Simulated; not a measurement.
# F12Cr4K4, a composed functional: a self-consistent calculation at fixed positions

Program: an electronic-structure code (development build), plane waves with its own PAW datasets. The cell is a slab in vacuum. It was generated, and needn't be a real material.

## Input

Lengths are in Å, energies in eV and positions fractional. Keys for the starting density, mixing and convergence are left out.

```yaml
crystal:
  lattice:
    - [8.634977, 0.0, 0.0]
    - [-0.032589, -5.898372, 0.0]
    - [0.0, 0.0, 13.617542]
  atoms:
    - { symbol: F, position: [0.115962, 0.075436, 0.043032], spin: 0.0 }
    - { symbol: F, position: [0.594039, 0.52764, 0.267949], spin: 0.0 }
    - { symbol: F, position: [0.600724, 0.161423, 0.063773], spin: 0.0 }
    - { symbol: F, position: [0.082559, 0.650363, 0.279822], spin: 0.0 }
    - { symbol: F, position: [0.824383, 0.885491, 0.173653], spin: 0.0 }
    - { symbol: F, position: [0.346359, 0.322605, 0.389688], spin: 0.0 }
    - { symbol: F, position: [0.379802, 0.87302, 0.172761], spin: 0.0 }
    - { symbol: F, position: [0.870392, 0.31175, 0.386559], spin: 0.0 }
    - { symbol: F, position: [0.102584, 0.618756, 0.082678], spin: 0.0 }
    - { symbol: F, position: [0.625247, 0.084028, 0.294104], spin: 0.0 }
    - { symbol: F, position: [0.605897, 0.686128, 0.032069], spin: 0.0 }
    - { symbol: F, position: [0.096547, 0.090398, 0.242994], spin: 0.0 }
    - { symbol: Cr, position: [0.119634, 0.888788, 0.163303], spin: 3.0 }
    - { symbol: Cr, position: [0.586158, 0.317734, 0.393739], spin: 3.0 }
    - { symbol: K, position: [0.868286, 0.33559, 0.155157], spin: 0.0 }
    - { symbol: K, position: [0.389098, 0.851409, 0.380892], spin: 0.0 }
    - { symbol: K, position: [0.341894, 0.373577, 0.174397], spin: 0.0 }
    - { symbol: K, position: [0.868579, 0.830237, 0.389263], spin: 0.0 }
    - { symbol: Cr, position: [0.595573, 0.875823, 0.164879], spin: 3.0 }
    - { symbol: Cr, position: [0.075003, 0.347113, 0.387843], spin: 3.0 }
kpoints:
  mp_grid: { grid: [2, 3, 1], shift: [0.0, 0.5, 0.0] }
magnetization:
  spin_polarized: true
scf:
  occupations: { method: gaussian, width: 0.1483 }
hamiltonian:
  pseudopotentials: { kind: paw }
  xc:
    exchange: { pbe: { weight: 1.0, kappa: 0.789, mu: 0.2111 } }
    correlation: { pbe: { weight: 1.0, beta: 0.0511 } }
basis:
  ecutwfc: 420
```

## Result

- Free energy: -29374.0487 eV per cell, -1468.7024 eV per atom (its zero depends on the PAW datasets)
- Energy extrapolated to zero smearing: -29374.0122 eV per cell
- Valence electrons: 176
- k-points at the start of the run: 4
- Spin: collinear
- Total spin moment of the cell: about 16.0 μB

Electrons near each atom are the smooth valence density's integral over a sphere (radii in Å: F 0.96, Cr 1.40, K 1.40). The spheres may overlap, only waves up to 11 Å⁻¹ are summed, and the values aren't ionic charges. The spin moments are the program's own, from other spheres that don't overlap.

| Atom | Electrons | Spin moment, μB |
|---|---|---|
| F 1 | 6.62 | 0.01 |
| F 2 | 6.67 | 0.03 |
| F 3 | 6.59 | -0.04 |
| F 4 | 6.68 | 0.03 |
| F 5 | 6.68 | 0.01 |
| F 6 | 6.67 | 0.02 |
| F 7 | 6.72 | 0.03 |
| F 8 | 6.75 | 0.04 |
| F 9 | 6.67 | 0.03 |
| F 10 | 6.72 | 0.04 |
| F 11 | 6.57 | -0.03 |
| F 12 | 6.87 | 0.07 |
| Cr 13 | 14.33 | 2.12 |
| Cr 14 | 13.11 | 3.21 |
| K 15 | 7.81 | 0.00 |
| K 16 | 7.81 | 0.02 |
| K 17 | 7.81 | 0.00 |
| K 18 | 7.81 | 0.02 |
| Cr 19 | 13.25 | 2.48 |
| Cr 20 | 13.34 | 2.98 |

Long-wave Fourier components of the smooth valence density, as its integral over the cell times exp(-iG·r), in electrons:

| h k l | d, Å | Re | Im |
|---|---|---|---|
| 0 0 1 | 13.617 | 7.54 | -125 |
| 1 0 0 | 8.635 | -0.86 | 1.04 |
| 1 0 1 | 7.292 | -0.68 | -2.55 |
| 1 0 -1 | 7.292 | -0.04 | -1.82 |
| 0 0 2 | 6.809 | -22.6 | -3.00 |
| 0 1 0 | 5.898 | 11.7 | -5.67 |
| 0 1 1 | 5.412 | 18.1 | 13.8 |
| 0 1 -1 | 5.412 | 19.7 | 35.2 |
| 1 0 2 | 5.347 | -5.57 | 0.40 |
| 1 0 -2 | 5.347 | 3.33 | 3.51 |
| 1 -1 0 | 4.883 | -4.10 | 1.17 |
| 1 1 0 | 4.858 | 0.75 | 0.77 |
| 1 -1 1 | 4.596 | 4.15 | 5.61 |
| 1 -1 -1 | 4.596 | 2.27 | -3.99 |

This state isn't known to be the ground state.
